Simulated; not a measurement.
# Mo6NaSe8, a composed functional: a self-consistent calculation at fixed positions

Program: an electronic-structure code (development build), plane waves with its own PAW datasets. The cell is strained, with displaced atoms. It was generated, and needn't be a real material.

## Input

Lengths are in Å, energies in eV and positions fractional. Keys for the starting density, mixing and convergence are left out.

```yaml
crystal:
  lattice:
    - [4.957367, 2.849467, 4.013436]
    - [-4.961731, 2.834503, 4.029373]
    - [-0.015142, -5.706629, 4.037437]
  atoms:
    - { symbol: Mo, position: [0.437705, 0.544321, 0.23059] }
    - { symbol: Mo, position: [0.221086, 0.410719, 0.586049] }
    - { symbol: Mo, position: [0.566527, 0.227962, 0.410331] }
    - { symbol: Mo, position: [0.558458, 0.416739, 0.741365] }
    - { symbol: Mo, position: [0.755274, 0.60889, 0.471252] }
    - { symbol: Mo, position: [0.455414, 0.773763, 0.601873] }
    - { symbol: Na, position: [0.00166, 0.008997, 0.968664] }
    - { symbol: Se, position: [0.784148, 0.363718, 0.084742] }
    - { symbol: Se, position: [0.129579, 0.741331, 0.35794] }
    - { symbol: Se, position: [0.351044, 0.108224, 0.73442] }
    - { symbol: Se, position: [0.23973, 0.610136, 0.849886] }
    - { symbol: Se, position: [0.86326, 0.264349, 0.58974] }
    - { symbol: Se, position: [0.646016, 0.882294, 0.246526] }
    - { symbol: Se, position: [0.245892, 0.221838, 0.189542] }
    - { symbol: Se, position: [0.747635, 0.754344, 0.749659] }
kpoints:
  mp_grid: { grid: [3, 3, 3], shift: [0.5, 0.0, 0.0] }
magnetization:
  spin_polarized: false
scf:
  occupations: { method: fermi_dirac }
  lower_state_search: "off"
hamiltonian:
  pseudopotentials: { kind: paw }
  xc:
    exchange: { pbe: { weight: 1.0, kappa: 0.801, mu: 0.2742 } }
    correlation: { pbe: { weight: 1.0, beta: 0.0837 } }
basis:
  ecutwfc: 420
```

## Result

- Free energy: -75354.1367 eV per cell, -5023.6091 eV per atom (its zero depends on the PAW datasets)
- Energy extrapolated to zero smearing: -75354.0121 eV per cell
- Valence electrons: 221
- k-points at the start of the run: 14
- Spin: not polarised

Electrons near each atom are the smooth valence density's integral over a sphere (radii in Å: Mo 1.40, Na 1.40, Se 1.40). The spheres may overlap, only waves up to 11 Å⁻¹ are summed, and the values aren't ionic charges.

| Atom | Electrons |
|---|---|
| Mo 1 | 12.42 |
| Mo 2 | 12.71 |
| Mo 3 | 12.60 |
| Mo 4 | 12.78 |
| Mo 5 | 12.95 |
| Mo 6 | 12.84 |
| Na 7 | 8.24 |
| Se 8 | 14.87 |
| Se 9 | 14.95 |
| Se 10 | 15.17 |
| Se 11 | 15.26 |
| Se 12 | 15.23 |
| Se 13 | 15.05 |
| Se 14 | 14.96 |
| Se 15 | 15.59 |

Long-wave Fourier components of the smooth valence density, as its integral over the cell times exp(-iG·r), in electrons:

| h k l | d, Å | Re | Im |
|---|---|---|---|
| 0 1 0 | 6.992 | -28.6 | -2.87 |
| 0 0 1 | 6.990 | -30.2 | 8.31 |
| 1 0 0 | 6.986 | -28.9 | 1.39 |
| 1 -1 0 | 4.960 | 9.80 | 1.70 |
| 0 1 1 | 4.952 | 6.03 | -12.1 |
| 1 0 -1 | 4.948 | 8.72 | -4.09 |
| 0 1 -1 | 4.935 | 10.7 | 0.09 |
| 1 0 1 | 4.935 | 15.8 | -8.75 |
| 1 1 0 | 4.924 | 0.77 | -1.55 |
| 1 -1 -1 | 4.053 | 11.1 | -1.14 |
| 1 -1 1 | 4.037 | 10.5 | 3.41 |
| 1 1 1 | 4.027 | 17.4 | -3.12 |
| 1 1 -1 | 4.025 | 3.58 | 1.36 |
| 0 2 0 | 3.496 | -34.9 | -0.64 |

This state isn't known to be the ground state.
